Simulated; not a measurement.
# ScCu, a composed functional: a self-consistent calculation at fixed positions

Program: an electronic-structure code (development build), plane waves with its own PAW datasets. The cell matches entry 1523972 of the Crystallography Open Database, at 1.013 times its volume per atom.

## Input

Lengths are in Å, energies in eV and positions fractional. Keys for the starting density, mixing and convergence are left out.

```yaml
crystal:
  lattice:
    - [3.27000431, 0.0, 0.0]
    - [0.0, 3.27000431, 0.0]
    - [0.0, 0.0, 3.27000431]
  atoms:
    - { symbol: Sc, position: [0.5, 0.5, 0.5], spin: 0.0 }
    - { symbol: Cu, position: [0.0, 0.0, 0.0], spin: 1.0 }
kpoints:
  mp_grid: { grid: [6, 6, 6], shift: [0, 0, 0] }
magnetization:
  spin_polarized: true
scf:
  occupations: { method: cold, width: 0.0571 }
hamiltonian:
  pseudopotentials: { kind: paw }
  xc: { preset: r2scan0, exx: 0.105 }
basis:
  ecutwfc: 500
```

## Result

- Free energy: -8771.0196 eV per cell, -4385.5098 eV per atom (its zero depends on the PAW datasets)
- Energy extrapolated to zero smearing: -8771.0196 eV per cell
- Valence electrons: 30
- k-points at the start of the run: 20
- Spin: collinear
- Total spin moment of the cell: about 0.0 μB

Electrons near each atom are the smooth valence density's integral over a sphere (radii in Å: Sc 1.40, Cu 1.40). The spheres may overlap, only waves up to 11 Å⁻¹ are summed, and the values aren't ionic charges. The spin moments are the program's own, from other spheres that don't overlap.

| Atom | Electrons | Spin moment, μB |
|---|---|---|
| Sc 1 | 9.48 | 0.02 |
| Cu 2 | 18.51 | 0.01 |

Long-wave Fourier components of the smooth valence density, as its integral over the cell times exp(-iG·r), in electrons:

| h k l | d, Å | Re | Im |
|---|---|---|---|
| 0 0 1 | 3.270 | 8.48 | 0.00 |
| 0 1 0 | 3.270 | 8.48 | 0.00 |
| 1 0 0 | 3.270 | 8.48 | 0.00 |
| 0 1 1 | 2.312 | 17.4 | 0.00 |
| 0 1 -1 | 2.312 | 17.4 | 0.00 |
| 1 0 1 | 2.312 | 17.4 | 0.00 |
| 1 0 -1 | 2.312 | 17.4 | 0.00 |
| 1 1 0 | 2.312 | 17.4 | 0.00 |
| 1 -1 0 | 2.312 | 17.4 | 0.00 |
| 1 1 1 | 1.888 | 7.00 | 0.00 |
| 1 1 -1 | 1.888 | 7.00 | 0.00 |
| 1 -1 1 | 1.888 | 7.00 | 0.00 |
| 1 -1 -1 | 1.888 | 7.00 | 0.00 |
| 0 0 2 | 1.635 | 12.4 | 0.00 |

This state isn't known to be the ground state.
